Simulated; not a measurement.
# H8Ca4, a composed functional: a self-consistent calculation at fixed positions

Program: an electronic-structure code (development build), plane waves with its own PAW datasets. The cell matches entry 1527087 of the Crystallography Open Database, at 1.028 times its volume per atom.

## Input

Lengths are in Å, energies in eV and positions fractional. Keys for the starting density, mixing and convergence are left out.

```yaml
crystal:
  lattice:
    - [5.98085492, 0.0, 0.0]
    - [0.0, 3.61475805, 0.0]
    - [0.0, 0.0, 6.83987728]
  atoms:
    - { symbol: H, position: [0.3573, 0.25, 0.4269] }
    - { symbol: H, position: [0.1427, 0.75, 0.9269] }
    - { symbol: H, position: [0.8573, 0.25, 0.0731] }
    - { symbol: H, position: [0.6427, 0.75, 0.5731] }
    - { symbol: Ca, position: [0.2378, 0.25, 0.1071] }
    - { symbol: Ca, position: [0.2622, 0.75, 0.6071] }
    - { symbol: Ca, position: [0.7378, 0.25, 0.3929] }
    - { symbol: Ca, position: [0.7622, 0.75, 0.8929] }
    - { symbol: H, position: [0.9737, 0.25, 0.6766] }
    - { symbol: H, position: [0.5263, 0.75, 0.1766] }
    - { symbol: H, position: [0.4737, 0.25, 0.8234] }
    - { symbol: H, position: [0.0263, 0.75, 0.3234] }
kpoints:
  mp_grid: { grid: [3, 5, 3], shift: [0.0, 0.0, 0.0] }
magnetization:
  spin_polarized: false
scf:
  occupations: { method: tetrahedron }
  lower_state_search: "off"
hamiltonian:
  pseudopotentials: { kind: paw }
  xc:
    exchange: { pbe: { weight: 1.0, kappa: 1.071, mu: 0.2169 } }
    correlation: pbesol
basis:
  ecutwfc: 420
```

## Result

- Free energy: -7421.7337 eV per cell, -618.4778 eV per atom (its zero depends on the PAW datasets)
- Valence electrons: 48
- k-points at the start of the run: 12
- Spin: not polarised

Electrons near each atom are the smooth valence density's integral over a sphere (radii in Å: H 0.66, Ca 1.40). The spheres may overlap, only waves up to 11 Å⁻¹ are summed, and the values aren't ionic charges.

| Atom | Electrons |
|---|---|
| H 1 | 0.69 |
| H 2 | 0.69 |
| H 3 | 0.69 |
| H 4 | 0.69 |
| Ca 5 | 8.44 |
| Ca 6 | 8.44 |
| Ca 7 | 8.44 |
| Ca 8 | 8.44 |
| H 9 | 0.64 |
| H 10 | 0.64 |
| H 11 | 0.64 |
| H 12 | 0.64 |

Long-wave Fourier components of the smooth valence density, as its integral over the cell times exp(-iG·r), in electrons:

| h k l | d, Å | Re | Im |
|---|---|---|---|
| 1 0 1 | 4.502 | 2.28 | 0.00 |
| 1 0 -1 | 4.502 | 2.28 | 0.00 |
| 0 0 2 | 3.420 | 5.71 | 0.00 |
| 0 1 1 | 3.196 | -13.3 | 0.00 |
| 0 1 -1 | 3.196 | 13.3 | 0.00 |
| 2 0 0 | 2.990 | -19.9 | 0.00 |
| 1 0 2 | 2.969 | -19.2 | 0.00 |
| 1 0 -2 | 2.969 | 19.2 | 0.00 |
| 1 1 1 | 2.819 | -14.7 | 0.00 |
| 1 1 -1 | 2.819 | -14.7 | 0.00 |
| 1 -1 1 | 2.819 | 14.7 | 0.00 |
| 1 -1 -1 | 2.819 | 14.7 | 0.00 |
| 2 0 1 | 2.740 | -1.48 | 0.00 |
| 2 0 -1 | 2.740 | 1.48 | 0.00 |

This state isn't known to be the ground state.
